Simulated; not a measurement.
# K4P6, PBE: a self-consistent calculation at fixed positions

Program: an electronic-structure code (development build), plane waves with its own PAW datasets. The cell is a known structure type with other elements put in, at an estimated volume. It was generated, and needn't be a real material.

## Input

Lengths are in Å, energies in eV and positions fractional. Keys for the starting density, mixing and convergence are left out.

```yaml
crystal:
  lattice:
    - [-4.853938, 0.0, 4.59401]
    - [4.853938, 0.0, 4.59401]
    - [0.0, 7.300864, 4.59401]
  atoms:
    - { symbol: K, position: [0.75, 0.25, 0.5] }
    - { symbol: K, position: [0.25, 0.75, 0.5] }
    - { symbol: P, position: [0.1246, 0.1246, 0.1424] }
    - { symbol: P, position: [0.267, 0.267, 0.8576] }
    - { symbol: P, position: [0.8754, 0.8754, 0.8576] }
    - { symbol: P, position: [0.733, 0.733, 0.1424] }
    - { symbol: P, position: [0.8565, 0.8565, 0.287] }
    - { symbol: P, position: [0.1435, 0.1435, 0.713] }
    - { symbol: K, position: [0.71227, 0.28773, 0.0] }
    - { symbol: K, position: [0.28773, 0.71227, 0.0] }
kpoints:
  mp_grid: { grid: [3, 3, 3], shift: [0.0, 0.0, 0.5] }
magnetization:
  spin_polarized: false
scf:
  occupations: { method: fermi_dirac }
  lower_state_search: "off"
hamiltonian:
  pseudopotentials: { kind: paw }
  xc: pbe
total_charge: 1
basis:
  ecutwfc: 420
```

## Result

- Free energy: -10693.1881 eV per cell, -1069.3188 eV per atom (its zero depends on the PAW datasets)
- Energy extrapolated to zero smearing: -10693.0981 eV per cell
- Valence electrons: 65
- k-points at the start of the run: 8
- Spin: not polarised

Electrons near each atom are the smooth valence density's integral over a sphere (radii in Å: K 1.40, P 1.39). The spheres may overlap, only waves up to 11 Å⁻¹ are summed, and the values aren't ionic charges.

| Atom | Electrons |
|---|---|
| K 1 | 7.78 |
| K 2 | 7.78 |
| P 3 | 4.82 |
| P 4 | 4.82 |
| P 5 | 4.82 |
| P 6 | 4.82 |
| P 7 | 4.81 |
| P 8 | 4.81 |
| K 9 | 7.80 |
| K 10 | 7.80 |

Long-wave Fourier components of the smooth valence density, as its integral over the cell times exp(-iG·r), in electrons:

| h k l | d, Å | Re | Im |
|---|---|---|---|
| 0 0 1 | 7.301 | 8.70 | 0.00 |
| 0 1 0 | 6.069 | 6.14 | 0.00 |
| 0 1 1 | 6.069 | 6.14 | 0.00 |
| 1 0 0 | 6.069 | 6.14 | 0.00 |
| 1 0 1 | 6.069 | 6.14 | 0.00 |
| 1 -1 0 | 4.854 | -5.33 | 0.00 |
| 1 1 1 | 4.594 | -3.79 | 0.00 |
| 1 -1 1 | 4.042 | 7.01 | 0.00 |
| 1 -1 -1 | 4.042 | 7.01 | 0.00 |
| 0 1 2 | 3.932 | -7.10 | 0.00 |
| 0 1 -1 | 3.932 | -7.10 | 0.00 |
| 1 0 2 | 3.932 | -7.10 | 0.00 |
| 1 0 -1 | 3.932 | -7.10 | 0.00 |
| 1 1 0 | 3.888 | 17.6 | 0.00 |

This state isn't known to be the ground state.
